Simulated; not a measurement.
# Bi3LaGa2, a composed functional: a self-consistent calculation at fixed positions

Program: an electronic-structure code (development build), plane waves with its own PAW datasets. The cell is a known structure type with other elements put in, at an estimated volume. It was generated, and needn't be a real material.

## Input

Lengths are in Å, energies in eV and positions fractional. Keys for the starting density, mixing and convergence are left out.

```yaml
crystal:
  lattice:
    - [6.317586, 0.0, 0.0]
    - [-3.158793, 5.471194, 0.0]
    - [0.0, 0.0, 4.416002]
  atoms:
    - { symbol: Bi, position: [0.5, 0.0, 0.5] }
    - { symbol: Bi, position: [0.5, 0.5, 0.5] }
    - { symbol: Bi, position: [0.0, 0.5, 0.5] }
    - { symbol: La, position: [0.0, 0.0, 0.0] }
    - { symbol: Ga, position: [0.3333, 0.6667, 0.0] }
    - { symbol: Ga, position: [0.6666, 0.3333, 0.0] }
kpoints:
  mp_grid: { grid: [4, 4, 4], shift: [0.0, 0.0, 0.5] }
magnetization:
  spin_polarized: false
scf:
  occupations: { method: cold, width: 0.0291 }
  lower_state_search: "off"
hamiltonian:
  pseudopotentials: { kind: paw }
  xc:
    exchange: { pbe: { weight: 1.0, kappa: 0.844, mu: 0.1782 } }
    correlation: pbesol
basis:
  ecutwfc: 420
```

## Result

- Free energy: -50784.5286 eV per cell, -8464.0881 eV per atom (its zero depends on the PAW datasets)
- Energy extrapolated to zero smearing: -50784.5284 eV per cell
- Valence electrons: 82
- k-points at the start of the run: 14
- Spin: not polarised

Electrons near each atom are the smooth valence density's integral over a sphere (radii in Å: Bi 1.40, La 1.40, Ga 1.40). The spheres may overlap, only waves up to 11 Å⁻¹ are summed, and the values aren't ionic charges.

| Atom | Electrons |
|---|---|
| Bi 1 | 12.99 |
| Bi 2 | 12.99 |
| Bi 3 | 12.99 |
| La 4 | 8.13 |
| Ga 5 | 12.11 |
| Ga 6 | 12.11 |

Long-wave Fourier components of the smooth valence density, as its integral over the cell times exp(-iG·r), in electrons:

| h k l | d, Å | Re | Im |
|---|---|---|---|
| 0 1 0 | 5.471 | -15.8 | 0.00 |
| 1 0 0 | 5.471 | -15.8 | 0.00 |
| 1 -1 0 | 5.471 | -15.8 | 0.00 |
| 0 0 1 | 4.416 | -4.42 | 0.00 |
| 0 1 1 | 3.436 | 4.09 | 0.00 |
| 0 1 -1 | 3.436 | 4.09 | 0.00 |
| 1 0 1 | 3.436 | 4.08 | 0.00 |
| 1 0 -1 | 3.436 | 4.08 | 0.00 |
| 1 -1 1 | 3.436 | 4.08 | 0.00 |
| 1 -1 -1 | 3.436 | 4.08 | 0.00 |
| 1 1 0 | 3.159 | 14.6 | 0.01 |
| 1 -2 0 | 3.159 | 14.6 | 0.01 |
| 2 -1 0 | 3.159 | 14.6 | 0.01 |
| 0 2 0 | 2.736 | 16.0 | 0.00 |

This state isn't known to be the ground state.
